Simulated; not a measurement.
# HgSnCu2S4, PBE: a self-consistent calculation at fixed positions

Program: an electronic-structure code (development build), plane waves with its own PAW datasets. The cell is strained, with displaced atoms. It was generated, and needn't be a real material.

## Input

Lengths are in Å, energies in eV and positions fractional. Keys for the starting density, mixing and convergence are left out.

```yaml
crystal:
  lattice:
    - [0.014174, 5.630237, -0.037431]
    - [5.62287, 0.014174, 0.002477]
    - [2.816111, 2.858631, -5.472745]
  atoms:
    - { symbol: Hg, position: [0.012153, 0.985555, 0.99625] }
    - { symbol: Sn, position: [0.495747, 0.496265, 0.006073] }
    - { symbol: Cu, position: [0.257935, 0.739759, 0.505912] }
    - { symbol: Cu, position: [0.729884, 0.249966, 0.529371] }
    - { symbol: S, position: [0.583713, 0.587147, 0.297201] }
    - { symbol: S, position: [0.396616, 0.88187, 0.732437] }
    - { symbol: S, position: [0.133944, 0.132081, 0.268941] }
    - { symbol: S, position: [0.869828, 0.390593, 0.730628] }
kpoints:
  mp_grid: { grid: [4, 4, 4], shift: [0.0, 0.0, 0.0] }
magnetization:
  spin_polarized: false
scf:
  occupations: { method: fermi_dirac }
  lower_state_search: "off"
hamiltonian:
  pseudopotentials: { kind: paw }
  xc: pbe
basis:
  ecutwfc: 420
```

## Result

- Free energy: -36698.3375 eV per cell, -4587.2922 eV per atom (its zero depends on the PAW datasets)
- Energy extrapolated to zero smearing: -36698.3303 eV per cell
- Valence electrons: 96
- k-points at the start of the run: 36
- Spin: not polarised

Electrons near each atom are the smooth valence density's integral over a sphere (radii in Å: Hg 1.40, Sn 1.40, Cu 1.40, S 1.32). The spheres may overlap, only waves up to 11 Å⁻¹ are summed, and the values aren't ionic charges.

| Atom | Electrons |
|---|---|
| Hg 1 | 18.59 |
| Sn 2 | 12.38 |
| Cu 3 | 18.62 |
| Cu 4 | 18.70 |
| S 5 | 5.42 |
| S 6 | 5.47 |
| S 7 | 5.40 |
| S 8 | 5.43 |

Long-wave Fourier components of the smooth valence density, as its integral over the cell times exp(-iG·r), in electrons:

| h k l | d, Å | Re | Im |
|---|---|---|---|
| 0 0 1 | 5.455 | -8.94 | 3.93 |
| 1 0 1 | 5.030 | 5.09 | -0.90 |
| 0 1 0 | 5.000 | 3.43 | 0.40 |
| 0 1 1 | 4.996 | 8.63 | 1.97 |
| 1 0 0 | 4.976 | 1.11 | -2.20 |
| 1 1 1 | 3.989 | -7.33 | 2.03 |
| 1 -1 0 | 3.968 | -7.41 | -2.76 |
| 1 1 2 | 3.233 | 52.0 | 7.67 |
| 1 -1 1 | 3.224 | 51.1 | -16.9 |
| 1 1 0 | 3.206 | 51.9 | -8.53 |
| 1 -1 -1 | 3.194 | 49.9 | 12.7 |
| 1 0 2 | 3.073 | 6.58 | -0.64 |
| 0 1 -1 | 3.055 | 4.54 | -0.30 |
| 0 1 2 | 3.052 | -0.86 | 3.04 |

This state isn't known to be the ground state.
